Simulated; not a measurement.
# BH2, PBEsol: a self-consistent calculation at fixed positions

Program: an electronic-structure code (development build), plane waves with its own PAW datasets. The system is an isolated atom, molecule or cluster in a periodic box.

## Input

Lengths are in Å, energies in eV and positions fractional. Keys for the starting density, mixing and convergence are left out.

```yaml
crystal:
  lattice:
    - [9.565478, 0.0, 0.0]
    - [0.0, 8.523623, 0.0]
    - [0.0, 0.0, 8.833695]
  atoms:
    - { symbol: B, position: [0.493154703, 0.458013, 0.506478249], spin: 1.0 }
    - { symbol: H, position: [0.402821066, 0.541987, 0.456878427], spin: 0.0 }
    - { symbol: H, position: [0.597178934, 0.513935329, 0.543121573], spin: 0.0 }
kpoints:
  mp_grid: { grid: [1, 1, 1], shift: [0.0, 0.0, 0.0] }
magnetization:
  spin_polarized: true
scf:
  occupations: { method: gaussian, width: 0.1865 }
hamiltonian:
  pseudopotentials: { kind: paw }
  xc: pbesol
basis:
  ecutwfc: 420
```

## Result

- Free energy: -180.1423 eV per cell, -60.0474 eV per atom (its zero depends on the PAW datasets)
- Energy extrapolated to zero smearing: -180.1423 eV per cell
- Valence electrons: 5
- k-points at the start of the run: 1
- Spin: collinear
- Total spin moment of the cell: about 1.0 μB

Electrons near each atom are the smooth valence density's integral over a sphere (radii in Å: B 1.15, H 0.66). The spheres may overlap, only waves up to 11 Å⁻¹ are summed, and the values aren't ionic charges. The spin moments are the program's own, from other spheres that don't overlap.

| Atom | Electrons | Spin moment, μB |
|---|---|---|
| B 1 | 2.75 | 0.10 |
| H 2 | 0.77 | 0.01 |
| H 3 | 0.81 | 0.01 |

Long-wave Fourier components of the smooth valence density, as its integral over the cell times exp(-iG·r), in electrons:

| h k l | d, Å | Re | Im |
|---|---|---|---|
| 1 0 0 | 9.566 | -4.30 | -0.13 |
| 0 0 1 | 8.834 | -4.58 | 0.11 |
| 0 1 0 | 8.524 | -4.39 | -0.40 |
| 1 0 1 | 6.490 | 3.62 | 0.01 |
| 1 0 -1 | 6.490 | 4.27 | 0.22 |
| 1 1 0 | 6.364 | 3.82 | 0.49 |
| 1 -1 0 | 6.364 | 3.72 | -0.31 |
| 0 1 1 | 6.134 | 4.13 | 0.26 |
| 0 1 -1 | 6.134 | 3.95 | 0.46 |
| 1 1 1 | 5.163 | -3.30 | -0.38 |
| 1 1 -1 | 5.163 | -3.74 | -0.50 |
| 1 -1 1 | 5.163 | -3.05 | 0.40 |
| 1 -1 -1 | 5.163 | -3.81 | 0.15 |
| 2 0 0 | 4.783 | 2.66 | 0.18 |

This state isn't known to be the ground state.
